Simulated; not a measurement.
# Hg4Ce4Cs4Se12, r2SCAN: a self-consistent calculation at fixed positions

Program: an electronic-structure code (development build), plane waves with its own PAW datasets. The cell is disordered. It was generated, and needn't be a real material.

## Input

Lengths are in Å, energies in eV and positions fractional. Keys for the starting density, mixing and convergence are left out.

```yaml
crystal:
  lattice:
    - [10.128757, -0.011162, -1.146219]
    - [1.722172, 9.578965, 0.921826]
    - [0.874345, 0.147606, 8.061992]
  atoms:
    - { symbol: Hg, position: [0.851753, 0.35243, 0.434018] }
    - { symbol: Hg, position: [0.226914, 0.684968, 0.259423] }
    - { symbol: Hg, position: [0.441427, 0.579972, 0.071559] }
    - { symbol: Hg, position: [0.922069, 0.843308, 0.954274] }
    - { symbol: Ce, position: [0.215532, 0.72351, 0.730666] }
    - { symbol: Ce, position: [0.677116, 0.991912, 0.671234] }
    - { symbol: Ce, position: [0.451651, 0.26789, 0.848739] }
    - { symbol: Ce, position: [0.981943, 0.135491, 0.745511] }
    - { symbol: Cs, position: [0.195847, 0.343763, 0.19897] }
    - { symbol: Cs, position: [0.964196, 0.937852, 0.352719] }
    - { symbol: Cs, position: [0.421939, 0.934581, 0.338661] }
    - { symbol: Cs, position: [0.604004, 0.605617, 0.692093] }
    - { symbol: Se, position: [0.074738, 0.45442, 0.563895] }
    - { symbol: Se, position: [0.265358, 0.164598, 0.591074] }
    - { symbol: Se, position: [0.73616, 0.116758, 0.997856] }
    - { symbol: Se, position: [0.831319, 0.63562, 0.382807] }
    - { symbol: Se, position: [0.634667, 0.375883, 0.227574] }
    - { symbol: Se, position: [0.889329, 0.266733, 0.128437] }
    - { symbol: Se, position: [0.905092, 0.571617, 0.082038] }
    - { symbol: Se, position: [0.928713, 0.636551, 0.753452] }
    - { symbol: Se, position: [0.416082, 0.424865, 0.476037] }
    - { symbol: Se, position: [0.176197, 0.033176, 0.049061] }
    - { symbol: Se, position: [0.662514, 0.865435, 0.052293] }
    - { symbol: Se, position: [0.418207, 0.857688, 0.935779] }
kpoints:
  mp_grid: { grid: [2, 2, 3], shift: [0.0, 0.0, 0.5] }
magnetization:
  spin_polarized: false
scf:
  occupations: { method: fermi_dirac, width: 0.0224 }
  lower_state_search: "off"
hamiltonian:
  pseudopotentials: { kind: paw }
  xc: r2scan
basis:
  ecutwfc: 500
```

## Result

- Free energy: -170157.4554 eV per cell, -7089.8940 eV per atom (its zero depends on the PAW datasets)
- Energy extrapolated to zero smearing: -170157.4087 eV per cell
- Valence electrons: 356
- k-points at the start of the run: 8
- Spin: not polarised

Electrons near each atom are the smooth valence density's integral over a sphere (radii in Å: Hg 1.40, Ce 1.40, Cs 1.40, Se 1.40). The spheres may overlap, only waves up to 11 Å⁻¹ are summed, and the values aren't ionic charges.

| Atom | Electrons |
|---|---|
| Hg 1 | 18.64 |
| Hg 2 | 18.57 |
| Hg 3 | 18.59 |
| Hg 4 | 18.65 |
| Ce 5 | 9.19 |
| Ce 6 | 9.29 |
| Ce 7 | 9.20 |
| Ce 8 | 9.18 |
| Cs 9 | 6.71 |
| Cs 10 | 6.70 |
| Cs 11 | 6.69 |
| Cs 12 | 6.71 |
| Se 13 | 14.80 |
| Se 14 | 14.92 |
| Se 15 | 14.98 |
| Se 16 | 14.93 |
| Se 17 | 14.83 |
| Se 18 | 14.93 |
| Se 19 | 14.85 |
| Se 20 | 14.93 |
| Se 21 | 14.87 |
| Se 22 | 14.91 |
| Se 23 | 14.94 |
| Se 24 | 14.93 |

Long-wave Fourier components of the smooth valence density, as the integral over the cell of the density times exp(-iG·r), in electrons:

| h k l | d, Å | Re | Im |
|---|---|---|---|
| 1 0 0 | 10.053 | 27.2 | 18.2 |
| 0 1 0 | 9.559 | -27.3 | 13.2 |
| 0 0 1 | 8.038 | 38.2 | -23.7 |
| 1 1 0 | 7.582 | 2.57 | -1.99 |
| 0 1 1 | 6.600 | 44.0 | 70.1 |
| 1 -1 0 | 6.418 | -13.3 | -4.11 |
| 1 0 -1 | 6.361 | -22.1 | 18.2 |
| 1 0 1 | 6.198 | -1.67 | 24.9 |
| 0 1 -1 | 5.785 | 53.4 | 4.11 |
| 1 1 1 | 5.767 | 5.30 | -31.4 |
| 1 -1 -1 | 5.297 | 2.75 | -1.28 |
| 1 1 -1 | 5.294 | 46.0 | 38.7 |
| 2 0 0 | 5.027 | -3.86 | 55.8 |
| 2 1 0 | 4.787 | -40.3 | -20.4 |

This state isn't known to be the ground state. Spin polarisation was switched off, and a magnetic state may lie much lower.
